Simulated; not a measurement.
# Au6Ge2Sr2, a composed functional: a self-consistent calculation at fixed positions

Program: an electronic-structure code (development build), plane waves with its own PAW datasets. The cell matches entry 4117647 of the Crystallography Open Database, at 0.983 times its volume per atom.

## Input

Lengths are in Å, energies in eV and positions fractional. Keys for the starting density, mixing and convergence are left out.

```yaml
crystal:
  lattice:
    - [6.21372919, 0.0, 0.0]
    - [0.0, 6.21372919, 0.0]
    - [0.0, 0.0, 5.47929802]
  atoms:
    - { symbol: Au, position: [0.0, 0.5, 0.5] }
    - { symbol: Au, position: [0.0, 0.0, 0.5] }
    - { symbol: Au, position: [0.5, 0.0, 0.5] }
    - { symbol: Au, position: [0.5, 0.5, 0.5] }
    - { symbol: Au, position: [0.25, 0.25, 0.81975] }
    - { symbol: Au, position: [0.75, 0.75, 0.18025] }
    - { symbol: Ge, position: [0.25, 0.25, 0.2656] }
    - { symbol: Ge, position: [0.75, 0.75, 0.7344] }
    - { symbol: Sr, position: [0.25, 0.75, 0.0] }
    - { symbol: Sr, position: [0.75, 0.25, 0.0] }
kpoints:
  mp_grid: { grid: [3, 3, 4], shift: [0.0, 0.0, 0.0] }
magnetization:
  spin_polarized: false
scf:
  occupations: { method: fermi_dirac }
  lower_state_search: "off"
hamiltonian:
  pseudopotentials: { kind: paw }
  xc: { exchange: r2scan, correlation: pbe }
basis:
  ecutwfc: 500
```

## Result

- Free energy: -94689.5619 eV per cell, -9468.9562 eV per atom (its zero depends on the PAW datasets)
- Energy extrapolated to zero smearing: -94689.5094 eV per cell
- Valence electrons: 162
- k-points at the start of the run: 9
- Spin: not polarised

Electrons near each atom are the smooth valence density's integral over a sphere (radii in Å: Au 1.40, Ge 1.40, Sr 1.40). The spheres may overlap, only waves up to 11 Å⁻¹ are summed, and the values aren't ionic charges.

| Atom | Electrons |
|---|---|
| Au 1 | 17.96 |
| Au 2 | 17.96 |
| Au 3 | 17.96 |
| Au 4 | 17.96 |
| Au 5 | 18.02 |
| Au 6 | 18.02 |
| Ge 7 | 13.30 |
| Ge 8 | 13.30 |
| Sr 9 | 7.99 |
| Sr 10 | 7.99 |

Long-wave Fourier components of the smooth valence density, as its integral over the cell times exp(-iG·r), in electrons:

| h k l | d, Å | Re | Im |
|---|---|---|---|
| 0 0 1 | 5.479 | -38.7 | 0.00 |
| 1 1 0 | 4.394 | -39.9 | 0.00 |
| 1 -1 0 | 4.394 | 39.9 | 0.00 |
| 0 1 1 | 4.110 | 3.93 | 0.00 |
| 0 1 -1 | 4.110 | -3.93 | 0.00 |
| 1 0 1 | 4.110 | 3.93 | 0.00 |
| 1 0 -1 | 4.110 | -3.93 | 0.00 |
| 1 1 1 | 3.428 | 1.36 | 0.00 |
| 1 1 -1 | 3.428 | 1.36 | 0.00 |
| 1 -1 1 | 3.428 | -1.36 | 0.00 |
| 1 -1 -1 | 3.428 | -1.36 | 0.00 |
| 0 2 0 | 3.107 | -5.00 | 0.00 |
| 2 0 0 | 3.107 | -5.00 | 0.00 |
| 0 0 2 | 2.740 | 19.5 | 0.00 |

This state isn't known to be the ground state.
